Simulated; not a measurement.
# S2Be2O8, r2SCAN: a self-consistent calculation at fixed positions

Program: an electronic-structure code (development build), plane waves with its own PAW datasets. The cell is strained, with displaced atoms. It was generated, and needn't be a real material.

## Input

Lengths are in Å, energies in eV and positions fractional. Keys for the starting density, mixing and convergence are left out.

```yaml
crystal:
  lattice:
    - [-2.278837, 6.946049, 3.513661]
    - [4.649392, 0.021946, 0.01684]
    - [2.322729, 2.339045, -3.531356]
  atoms:
    - { symbol: S, position: [0.999257, 0.001709, 0.989123] }
    - { symbol: S, position: [0.499502, 0.995478, 0.508078] }
    - { symbol: Be, position: [0.374046, 0.244837, 0.868076] }
    - { symbol: Be, position: [0.877694, 0.265572, 0.380179] }
    - { symbol: O, position: [0.185783, 0.00183, 0.917173] }
    - { symbol: O, position: [0.68431, 0.000728, 0.428102] }
    - { symbol: O, position: [0.501136, 0.11585, 0.740958] }
    - { symbol: O, position: [0.00307, 0.110626, 0.249618] }
    - { symbol: O, position: [0.447412, 0.254766, 0.188684] }
    - { symbol: O, position: [0.953872, 0.25636, 0.689693] }
    - { symbol: O, position: [0.366992, 0.639594, 0.633079] }
    - { symbol: O, position: [0.865433, 0.642668, 0.131804] }
kpoints:
  mp_grid: { grid: [3, 5, 4], shift: [0.5, 0.0, 0.0] }
magnetization:
  spin_polarized: false
scf:
  occupations: { method: fermi_dirac }
  lower_state_search: "off"
hamiltonian:
  pseudopotentials: { kind: paw }
  xc: r2scan
basis:
  ecutwfc: 500
```

## Result

- Free energy: -6548.6340 eV per cell, -545.7195 eV per atom (its zero depends on the PAW datasets)
- Energy extrapolated to zero smearing: -6548.6340 eV per cell
- Valence electrons: 64
- k-points at the start of the run: 31
- Spin: not polarised

Electrons near each atom are the smooth valence density's integral over a sphere (radii in Å: S 1.32, Be 1.31, O 0.95). The spheres may overlap, only waves up to 11 Å⁻¹ are summed, and the values aren't ionic charges.

| Atom | Electrons |
|---|---|
| S 1 | 8.96 |
| S 2 | 9.05 |
| Be 3 | 4.49 |
| Be 4 | 4.32 |
| O 5 | 5.92 |
| O 6 | 5.91 |
| O 7 | 6.03 |
| O 8 | 5.89 |
| O 9 | 5.90 |
| O 10 | 6.03 |
| O 11 | 5.92 |
| O 12 | 5.92 |

Long-wave Fourier components of the smooth valence density, as the integral over the cell of the density times exp(-iG·r), in electrons:

| h k l | d, Å | Re | Im |
|---|---|---|---|
| 1 0 0 | 7.747 | -0.02 | -0.32 |
| 0 0 1 | 4.210 | -0.43 | 0.72 |
| 0 1 1 | 3.997 | -0.10 | 0.58 |
| 1 -1 0 | 3.983 | 0.41 | -0.06 |
| 0 1 0 | 3.898 | 17.3 | -10.4 |
| 1 0 1 | 3.888 | 17.9 | -9.99 |
| 2 0 0 | 3.874 | 16.5 | 9.79 |
| 1 -1 -1 | 3.872 | 17.8 | -9.62 |
| 1 0 -1 | 3.535 | 2.26 | -0.04 |
| 1 1 1 | 3.301 | 6.66 | -0.07 |
| 2 -1 0 | 3.270 | 6.94 | 1.39 |
| 1 1 0 | 3.132 | -0.29 | -0.11 |
| 2 -1 -1 | 3.099 | -0.02 | 0.10 |
| 2 0 1 | 3.026 | -0.05 | 0.57 |

This state isn't known to be the ground state.
